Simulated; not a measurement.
# Pr2O4, PBE: a self-consistent calculation at fixed positions

Program: an electronic-structure code (development build), plane waves with its own PAW datasets. The cell is strained, with displaced atoms. It was generated, and needn't be a real material.

## Input

Lengths are in Å, energies in eV and positions fractional. Keys for the starting density, mixing and convergence are left out.

```yaml
crystal:
  lattice:
    - [-5.46405, 2.61087, 2.720956]
    - [2.734924, -0.039882, 2.766636]
    - [2.773306, 2.771697, -0.078264]
  atoms:
    - { symbol: Pr, position: [0.014256, 0.980593, 0.980067] }
    - { symbol: Pr, position: [0.533029, 0.499434, 0.49971] }
    - { symbol: O, position: [0.112181, 0.398707, 0.37777] }
    - { symbol: O, position: [0.62345, 0.849103, 0.895123] }
    - { symbol: O, position: [0.364069, 0.081197, 0.203807] }
    - { symbol: O, position: [0.883108, 0.596976, 0.610556] }
kpoints:
  mp_grid: { grid: [3, 5, 5], shift: [0.5, 0.0, 0.5] }
magnetization:
  spin_polarized: false
scf:
  occupations: { method: fermi_dirac }
  lower_state_search: "off"
hamiltonian:
  pseudopotentials: { kind: paw }
  xc: pbe
basis:
  ecutwfc: 420
```

## Result

- Free energy: -16147.2779 eV per cell, -2691.2130 eV per atom (its zero depends on the PAW datasets)
- Energy extrapolated to zero smearing: -16146.9934 eV per cell
- Valence electrons: 50
- k-points at the start of the run: 38
- Spin: not polarised

Electrons near each atom are the smooth valence density's integral over a sphere (radii in Å: Pr 1.40, O 0.95). The spheres may overlap, only waves up to 11 Å⁻¹ are summed, and the values aren't ionic charges.

| Atom | Electrons |
|---|---|
| Pr 1 | 10.55 |
| Pr 2 | 10.53 |
| O 3 | 5.63 |
| O 4 | 5.66 |
| O 5 | 5.65 |
| O 6 | 5.67 |

Long-wave Fourier components of the smooth valence density, as its integral over the cell times exp(-iG·r), in electrons:

| h k l | d, Å | Re | Im |
|---|---|---|---|
| 1 0 0 | 6.215 | 0.94 | 1.00 |
| 0 0 1 | 3.375 | -2.04 | -1.13 |
| 0 1 0 | 3.372 | -0.87 | 2.24 |
| 1 -1 -1 | 3.310 | 2.88 | 0.44 |
| 1 0 -1 | 3.262 | 13.0 | -1.88 |
| 1 -1 0 | 3.202 | 9.55 | -2.50 |
| 0 1 1 | 3.141 | 12.5 | 1.69 |
| 2 0 0 | 3.107 | 11.8 | -3.39 |
| 1 1 0 | 2.772 | -7.05 | -3.29 |
| 2 -1 -1 | 2.743 | -7.42 | -5.29 |
| 1 0 1 | 2.738 | -7.02 | 1.00 |
| 2 0 -1 | 2.565 | -1.64 | -2.16 |
| 2 -1 0 | 2.508 | -1.63 | 1.32 |
| 1 1 1 | 2.475 | 1.32 | 2.13 |

This state isn't known to be the ground state.
